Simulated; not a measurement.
# CsSbF6, PBEsol: a self-consistent calculation at fixed positions

Program: an electronic-structure code (development build), plane waves with its own PAW datasets. The cell is strained, with displaced atoms. It was generated, and needn't be a real material.

## Input

Lengths are in Å, energies in eV and positions fractional. Keys for the starting density, mixing and convergence are left out.

```yaml
crystal:
  lattice:
    - [3.975833, 2.324285, 2.683789]
    - [-4.124539, 2.378154, 2.852572]
    - [-0.027701, -4.560527, 2.650593]
  atoms:
    - { symbol: Cs, position: [0.515324, 0.517423, 0.50684] }
    - { symbol: Sb, position: [0.012226, 0.019565, 0.990721] }
    - { symbol: F, position: [0.175202, 0.285924, 0.912089] }
    - { symbol: F, position: [0.917575, 0.205921, 0.323775] }
    - { symbol: F, position: [0.294445, 0.901433, 0.200384] }
    - { symbol: F, position: [0.780832, 0.73447, 0.107882] }
    - { symbol: F, position: [0.076362, 0.801085, 0.724075] }
    - { symbol: F, position: [0.733312, 0.097105, 0.82764] }
kpoints:
  mp_grid: { grid: [4, 4, 4], shift: [0.5, 0.0, 0.5] }
magnetization:
  spin_polarized: false
scf:
  occupations: { method: fermi_dirac }
  lower_state_search: "off"
hamiltonian:
  pseudopotentials: { kind: paw }
  xc: pbesol
basis:
  ecutwfc: 420
```

## Result

- Free energy: -16798.9529 eV per cell, -2099.8691 eV per atom (its zero depends on the PAW datasets)
- Energy extrapolated to zero smearing: -16798.9529 eV per cell
- Valence electrons: 66
- k-points at the start of the run: 32
- Spin: not polarised

Electrons near each atom are the smooth valence density's integral over a sphere (radii in Å: Cs 1.40, Sb 1.40, F 0.96). The spheres may overlap, only waves up to 11 Å⁻¹ are summed, and the values aren't ionic charges.

| Atom | Electrons |
|---|---|
| Cs 1 | 6.68 |
| Sb 2 | 14.70 |
| F 3 | 6.82 |
| F 4 | 6.65 |
| F 5 | 6.68 |
| F 6 | 6.65 |
| F 7 | 6.75 |
| F 8 | 6.83 |

Long-wave Fourier components of the smooth valence density, as its integral over the cell times exp(-iG·r), in electrons:

| h k l | d, Å | Re | Im |
|---|---|---|---|
| 0 1 0 | 5.475 | 18.2 | -0.61 |
| 1 0 0 | 5.245 | 19.0 | 0.79 |
| 0 0 1 | 5.191 | 17.4 | 0.27 |
| 1 -1 0 | 4.047 | 14.5 | 3.44 |
| 0 1 -1 | 4.024 | 13.7 | -0.99 |
| 1 0 -1 | 3.982 | 12.9 | -3.70 |
| 1 1 0 | 3.572 | 15.2 | -4.06 |
| 0 1 1 | 3.554 | 17.1 | -0.65 |
| 1 0 1 | 3.454 | 13.7 | 1.71 |
| 1 1 -1 | 3.221 | 11.5 | -2.41 |
| 1 -1 -1 | 3.219 | 10.8 | 0.70 |
| 1 -1 1 | 3.165 | 11.5 | 2.38 |
| 0 2 0 | 2.737 | -4.63 | -0.83 |
| 1 1 1 | 2.726 | -17.6 | 1.98 |

This state isn't known to be the ground state.
